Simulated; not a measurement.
# Ge4Ca2Be4, r2SCAN: a self-consistent calculation at fixed positions

Program: an electronic-structure code (development build), plane waves with its own PAW datasets. The cell is a known structure type with other elements put in, at an estimated volume, with no exact symmetry. It was generated, and needn't be a real material.

## Input

Lengths are in Å, energies in eV and positions fractional. Keys for the starting density, mixing and convergence are left out.

```yaml
crystal:
  lattice:
    - [4.02384356, 0.01592263, -0.00673544]
    - [0.01592263, 4.01278987, -0.02416184]
    - [-0.01661965, -0.05962224, 9.9557643]
  atoms:
    - { symbol: Ge, position: [0.277408, 0.266701, 0.354531] }
    - { symbol: Ge, position: [0.750266, 0.749438, 0.639319] }
    - { symbol: Ca, position: [0.252901, 0.291446, 0.730258] }
    - { symbol: Ca, position: [0.742302, 0.747261, 0.238711] }
    - { symbol: Be, position: [0.230053, 0.251284, 0.113238] }
    - { symbol: Be, position: [0.757722, 0.756142, 0.884214] }
    - { symbol: Ge, position: [0.76618, 0.205279, 0.009837] }
    - { symbol: Ge, position: [0.273474, 0.727907, 0.00729] }
    - { symbol: Be, position: [0.740186, 0.26234, 0.52203] }
    - { symbol: Be, position: [0.250206, 0.757715, 0.487434] }
kpoints:
  mp_grid: { grid: [5, 5, 2], shift: [0.5, 0.5, 0.0] }
magnetization:
  spin_polarized: false
scf:
  occupations: { method: gaussian, width: 0.0753 }
  lower_state_search: "off"
hamiltonian:
  pseudopotentials: { kind: paw }
  xc: r2scan
basis:
  ecutwfc: 500
```

## Result

- Free energy: -21230.2457 eV per cell, -2123.0246 eV per atom (its zero depends on the PAW datasets)
- Energy extrapolated to zero smearing: -21230.2427 eV per cell
- Valence electrons: 84
- k-points at the start of the run: 26
- Spin: not polarised

Electrons near each atom are the smooth valence density's integral over a sphere (radii in Å: Ge 1.40, Ca 1.40, Be 1.31). The spheres may overlap, only waves up to 11 Å⁻¹ are summed, and the values aren't ionic charges.

| Atom | Electrons |
|---|---|
| Ge 1 | 13.06 |
| Ge 2 | 13.20 |
| Ca 3 | 8.47 |
| Ca 4 | 8.52 |
| Be 5 | 2.28 |
| Be 6 | 2.06 |
| Ge 7 | 13.21 |
| Ge 8 | 13.17 |
| Be 9 | 1.79 |
| Be 10 | 1.75 |

Long-wave Fourier components of the smooth valence density, as its integral over the cell times exp(-iG·r), in electrons:

| h k l | d, Å | Re | Im |
|---|---|---|---|
| 0 0 1 | 9.955 | 8.65 | -1.70 |
| 0 0 2 | 4.978 | 6.28 | -5.94 |
| 1 0 0 | 4.024 | -2.76 | 0.23 |
| 0 1 0 | 4.013 | -1.59 | 0.63 |
| 0 1 -1 | 3.737 | 7.76 | 2.01 |
| 1 0 -1 | 3.735 | 5.89 | -0.74 |
| 1 0 1 | 3.726 | -4.26 | 2.56 |
| 0 1 1 | 3.706 | -2.80 | 0.38 |
| 0 0 3 | 3.318 | 37.4 | -1.84 |
| 0 1 -2 | 3.142 | -13.8 | 1.48 |
| 1 0 -2 | 3.134 | -17.7 | 2.22 |
| 1 0 2 | 3.124 | 18.3 | -1.08 |
| 0 1 2 | 3.106 | 20.1 | -0.01 |
| 1 1 0 | 2.853 | -10.2 | 5.26 |

This state isn't known to be the ground state.
